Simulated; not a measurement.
# Mg2Li2P2, PBE: a self-consistent calculation at fixed positions

Program: an electronic-structure code (development build), plane waves with its own PAW datasets. The cell is a known structure type with other elements put in, at an estimated volume. It was generated, and needn't be a real material.

## Input

Lengths are in Å, energies in eV and positions fractional. Keys for the starting density, mixing and convergence are left out.

```yaml
crystal:
  lattice:
    - [3.814242, 0.0, 0.0]
    - [0.0, 3.814242, 0.0]
    - [0.0, 0.0, 6.360937]
  atoms:
    - { symbol: Mg, position: [0.0, 0.0, 0.0] }
    - { symbol: Mg, position: [0.5, 0.5, 0.0] }
    - { symbol: Li, position: [0.5, 0.0, 0.659] }
    - { symbol: Li, position: [0.0, 0.5, 0.341] }
    - { symbol: P, position: [0.5, 0.0, 0.219] }
    - { symbol: P, position: [0.0, 0.5, 0.781] }
kpoints:
  mp_grid: { grid: [5, 5, 3], shift: [0.5, 0.5, 0.0] }
magnetization:
  spin_polarized: false
scf:
  occupations: { method: fermi_dirac }
  lower_state_search: "off"
hamiltonian:
  pseudopotentials: { kind: paw }
  xc: pbe
basis:
  ecutwfc: 420
```

## Result

- Free energy: -5770.6557 eV per cell, -961.7759 eV per atom (its zero depends on the PAW datasets)
- Energy extrapolated to zero smearing: -5770.6557 eV per cell
- Valence electrons: 36
- k-points at the start of the run: 12
- Spin: not polarised

Electrons near each atom are the smooth valence density's integral over a sphere (radii in Å: Mg 1.40, Li 1.40, P 1.39). The spheres may overlap, only waves up to 11 Å⁻¹ are summed, and the values aren't ionic charges.

| Atom | Electrons |
|---|---|
| Mg 1 | 9.76 |
| Mg 2 | 9.76 |
| Li 3 | 2.61 |
| Li 4 | 2.61 |
| P 5 | 4.80 |
| P 6 | 4.80 |

Long-wave Fourier components of the smooth valence density, as the integral over the cell of the density times exp(-iG·r), in electrons:

| h k l | d, Å | Re | Im |
|---|---|---|---|
| 0 0 1 | 6.361 | 16.9 | 0.00 |
| 0 1 1 | 3.271 | 0.00 | -1.20 |
| 0 1 -1 | 3.271 | 0.00 | 1.20 |
| 1 0 1 | 3.271 | 0.00 | 1.20 |
| 1 0 -1 | 3.271 | 0.00 | -1.20 |
| 0 0 2 | 3.180 | 9.15 | 0.00 |
| 1 1 0 | 2.697 | 7.29 | 0.00 |
| 1 -1 0 | 2.697 | 7.29 | 0.00 |
| 1 1 1 | 2.483 | 14.3 | 0.00 |
| 1 1 -1 | 2.483 | 14.3 | 0.00 |
| 1 -1 1 | 2.483 | 14.3 | 0.00 |
| 1 -1 -1 | 2.483 | 14.3 | 0.00 |
| 0 1 2 | 2.443 | 0.00 | -3.95 |
| 0 1 -2 | 2.443 | 0.00 | 3.95 |

This state isn't known to be the ground state.
